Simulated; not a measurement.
# TaCuN2, r2SCANh: a self-consistent calculation at fixed positions

Program: an electronic-structure code (development build), plane waves with its own PAW datasets. The cell matches entry 4030363 of the Crystallography Open Database, at 1.039 times its volume per atom.

## Input

Lengths are in Å, energies in eV and positions fractional. Keys for the starting density, mixing and convergence are left out.

```yaml
crystal:
  lattice:
    - [1.5882588, 0.91698649, 5.88777059]
    - [-1.5882588, 0.91698649, 5.88777059]
    - [0.0, -1.83396284, 5.88777059]
  atoms:
    - { symbol: Ta, position: [0.5, 0.5, 0.5] }
    - { symbol: Cu, position: [0.0, 0.0, 0.0], spin: 1.0 }
    - { symbol: "N", position: [0.119, 0.119, 0.119] }
    - { symbol: "N", position: [0.881, 0.881, 0.881] }
kpoints:
  mp_grid: { grid: [4, 4, 4], shift: [0, 0, 0] }
magnetization:
  spin_polarized: true
scf:
  occupations: { method: methfessel_paxton, width: 0.1788 }
hamiltonian:
  pseudopotentials: { kind: paw }
  xc: r2scanh
basis:
  ecutwfc: 500
```

## Result

The hybrid ran on the mesh above. Its free energy and density were then corrected to a 7×7×7 mesh, by adding the change that an r2SCAN run showed between the two meshes.

- Free energy: -17343.8271 eV per cell, -4335.9568 eV per atom (its zero depends on the PAW datasets)
- Valence electrons: 42
- k-points at the start of the run: 13
- Spin: collinear, with every site's spin moment under 0.01 μB

Electrons near each atom are the smooth valence density's integral over a sphere (radii in Å: Ta 1.40, Cu 1.40, N 1.02). The spheres may overlap, only waves up to 11 Å⁻¹ are summed, and the values aren't ionic charges.

| Atom | Electrons |
|---|---|
| Ta 1 | 11.91 |
| Cu 2 | 18.37 |
| N 3 | 5.20 |
| N 4 | 5.20 |

Long-wave Fourier components of the smooth valence density, as its integral over the cell times exp(-iG·r), in electrons:

| h k l | d, Å | Re | Im |
|---|---|---|---|
| 1 1 1 | 5.888 | 1.31 | 0.00 |
| 2 2 2 | 2.944 | 19.3 | 0.00 |
| 0 0 1 | 2.718 | 13.0 | 0.00 |
| 0 1 0 | 2.718 | 13.0 | 0.00 |
| 1 0 0 | 2.718 | 13.0 | 0.00 |
| 1 1 0 | 2.627 | 19.6 | 0.00 |
| 0 1 1 | 2.627 | 19.6 | 0.00 |
| 1 0 1 | 2.627 | 19.6 | 0.00 |
| 1 1 2 | 2.335 | 12.0 | 0.00 |
| 1 2 1 | 2.335 | 12.0 | 0.00 |
| 2 1 1 | 2.335 | 12.0 | 0.00 |
| 2 2 1 | 2.171 | 4.05 | 0.00 |
| 1 2 2 | 2.171 | 4.05 | 0.00 |
| 2 1 2 | 2.171 | 4.05 | 0.00 |

This state isn't known to be the ground state.
